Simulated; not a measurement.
# La2Fe2O6, a composed functional: a self-consistent calculation at fixed positions

Program: an electronic-structure code (development build), plane waves with its own PAW datasets. The cell matches entry 1561808 of the Crystallography Open Database, at 1.015 times its volume per atom.

## Input

Lengths are in Å, energies in eV and positions fractional. Keys for the starting density, mixing and convergence are left out.

```yaml
crystal:
  lattice:
    - [2.828625, 1.633106, 4.584058]
    - [-2.828625, 1.633106, 4.584058]
    - [0.0, -3.266212, 4.584058]
  atoms:
    - { symbol: La, position: [0.25, 0.25, 0.25] }
    - { symbol: La, position: [0.75, 0.75, 0.75] }
    - { symbol: Fe, position: [0.0, 0.0, 0.0], spin: 4.0 }
    - { symbol: Fe, position: [0.5, 0.5, 0.5], spin: 4.0 }
    - { symbol: O, position: [0.30786, 0.19204, 0.75] }
    - { symbol: O, position: [0.75, 0.30786, 0.19204] }
    - { symbol: O, position: [0.19204, 0.75, 0.30786] }
    - { symbol: O, position: [0.69214, 0.80796, 0.25] }
    - { symbol: O, position: [0.25, 0.69214, 0.80796] }
    - { symbol: O, position: [0.80796, 0.25, 0.69214] }
kpoints:
  mp_grid: { grid: [4, 4, 4], shift: [0.5, 0.5, 0.5] }
magnetization:
  spin_polarized: true
scf:
  occupations: { method: fermi_dirac }
hamiltonian:
  pseudopotentials: { kind: paw }
  xc: { exchange: { rpbe: 0.57, slater: 0.43 }, correlation: pbe }
total_charge: 1
basis:
  ecutwfc: 420
```

## Result

- Free energy: -24575.6045 eV per cell, -2457.5605 eV per atom (its zero depends on the PAW datasets)
- Energy extrapolated to zero smearing: -24575.5448 eV per cell
- Valence electrons: 89
- k-points at the start of the run: 12
- Spin: collinear
- Total spin moment of the cell: about 7.7 μB

Electrons near each atom are the smooth valence density's integral over a sphere (radii in Å: La 1.40, Fe 1.40, O 0.95). The spheres may overlap, only waves up to 11 Å⁻¹ are summed, and the values aren't ionic charges. The spin moments are the program's own, from other spheres that don't overlap.

| Atom | Electrons | Spin moment, μB |
|---|---|---|
| La 1 | 8.02 | 0.01 |
| La 2 | 8.02 | 0.01 |
| Fe 3 | 15.83 | 3.13 |
| Fe 4 | 15.82 | 3.14 |
| O 5 | 5.58 | 0.14 |
| O 6 | 5.58 | 0.14 |
| O 7 | 5.58 | 0.14 |
| O 8 | 5.58 | 0.14 |
| O 9 | 5.58 | 0.14 |
| O 10 | 5.58 | 0.14 |

Long-wave Fourier components of the smooth valence density, as its integral over the cell times exp(-iG·r), in electrons:

| h k l | d, Å | Re | Im |
|---|---|---|---|
| 1 1 1 | 4.584 | 0.02 | 0.00 |
| 0 1 1 | 3.990 | 22.6 | 0.00 |
| 1 0 1 | 3.990 | 22.6 | 0.00 |
| 1 1 0 | 3.990 | 22.6 | 0.00 |
| 0 1 -1 | 2.829 | 19.1 | 0.00 |
| 1 0 -1 | 2.829 | 19.1 | 0.00 |
| 1 -1 0 | 2.829 | 19.1 | 0.00 |
| 1 1 2 | 2.814 | 21.2 | 0.00 |
| 1 2 1 | 2.814 | 21.2 | 0.00 |
| 2 1 1 | 2.814 | 21.2 | 0.00 |
| 0 1 2 | 2.407 | -10.3 | 0.00 |
| 1 0 2 | 2.407 | 10.3 | 0.00 |
| 0 2 1 | 2.407 | 10.3 | 0.00 |
| 1 2 0 | 2.407 | -10.3 | 0.00 |

This state isn't known to be the ground state.
